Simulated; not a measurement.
# I4S4O2, r2SCAN: a self-consistent calculation at fixed positions

Program: an electronic-structure code (development build), plane waves with its own PAW datasets. The cell is a known structure type with other elements put in, then strained and with its atoms displaced. It was generated, and needn't be a real material.

## Input

Lengths are in Å, energies in eV and positions fractional. Keys for the starting density, mixing and convergence are left out.

```yaml
crystal:
  lattice:
    - [-0.062443, 0.002461, 5.976442]
    - [6.821938, 0.051748, -0.071484]
    - [3.487412, 6.066914, -3.021501]
  atoms:
    - { symbol: I, position: [0.845481, 0.290731, 0.713496] }
    - { symbol: I, position: [0.138377, 0.665008, 0.331502] }
    - { symbol: I, position: [0.631976, 0.008522, 0.297276] }
    - { symbol: I, position: [0.347558, 0.984068, 0.7024] }
    - { symbol: S, position: [0.61338, 0.568406, 0.159858] }
    - { symbol: S, position: [0.438868, 0.406627, 0.830388] }
    - { symbol: S, position: [0.923246, 0.765506, 0.805993] }
    - { symbol: S, position: [0.082647, 0.249726, 0.174588] }
    - { symbol: O, position: [0.28, 0.509474, 0.006402] }
    - { symbol: O, position: [0.741478, 0.513172, 0.006004] }
kpoints:
  mp_grid: { grid: [4, 3, 3], shift: [0.0, 0.5, 0.5] }
magnetization:
  spin_polarized: false
scf:
  occupations: { method: fermi_dirac }
  lower_state_search: "off"
hamiltonian:
  pseudopotentials: { kind: paw }
  xc: r2scan
basis:
  ecutwfc: 500
```

## Result

- Free energy: -34859.3897 eV per cell, -3485.9390 eV per atom (its zero depends on the PAW datasets)
- Energy extrapolated to zero smearing: -34859.2544 eV per cell
- Valence electrons: 104
- k-points at the start of the run: 19
- Spin: not polarised

Electrons near each atom are the smooth valence density's integral over a sphere (radii in Å: I 1.40, S 1.32, O 0.95). The spheres may overlap, only waves up to 11 Å⁻¹ are summed, and the values aren't ionic charges.

| Atom | Electrons |
|---|---|
| I 1 | 14.92 |
| I 2 | 14.96 |
| I 3 | 14.91 |
| I 4 | 14.92 |
| S 5 | 5.22 |
| S 6 | 4.86 |
| S 7 | 4.84 |
| S 8 | 4.81 |
| O 9 | 5.40 |
| O 10 | 5.52 |

Long-wave Fourier components of the smooth valence density, as its integral over the cell times exp(-iG·r), in electrons:

| h k l | d, Å | Re | Im |
|---|---|---|---|
| 0 0 1 | 6.042 | 0.57 | 1.45 |
| 0 1 1 | 5.978 | -1.17 | 0.70 |
| 0 1 0 | 5.902 | -0.75 | -0.74 |
| 1 0 0 | 5.359 | -1.42 | 0.85 |
| 1 0 -1 | 5.354 | -3.20 | 2.80 |
| 1 -1 -1 | 4.542 | 3.31 | -0.66 |
| 1 1 0 | 4.449 | -0.33 | 1.04 |
| 1 -1 -2 | 3.647 | 27.2 | 4.88 |
| 1 -1 0 | 3.614 | -27.3 | -0.11 |
| 1 1 1 | 3.601 | 27.8 | 2.73 |
| 1 1 -1 | 3.564 | -24.4 | -9.91 |
| 0 1 2 | 3.491 | -33.9 | 2.39 |
| 0 1 -1 | 3.446 | -29.0 | -5.11 |
| 0 2 1 | 3.410 | -15.2 | -3.68 |

This state isn't known to be the ground state.
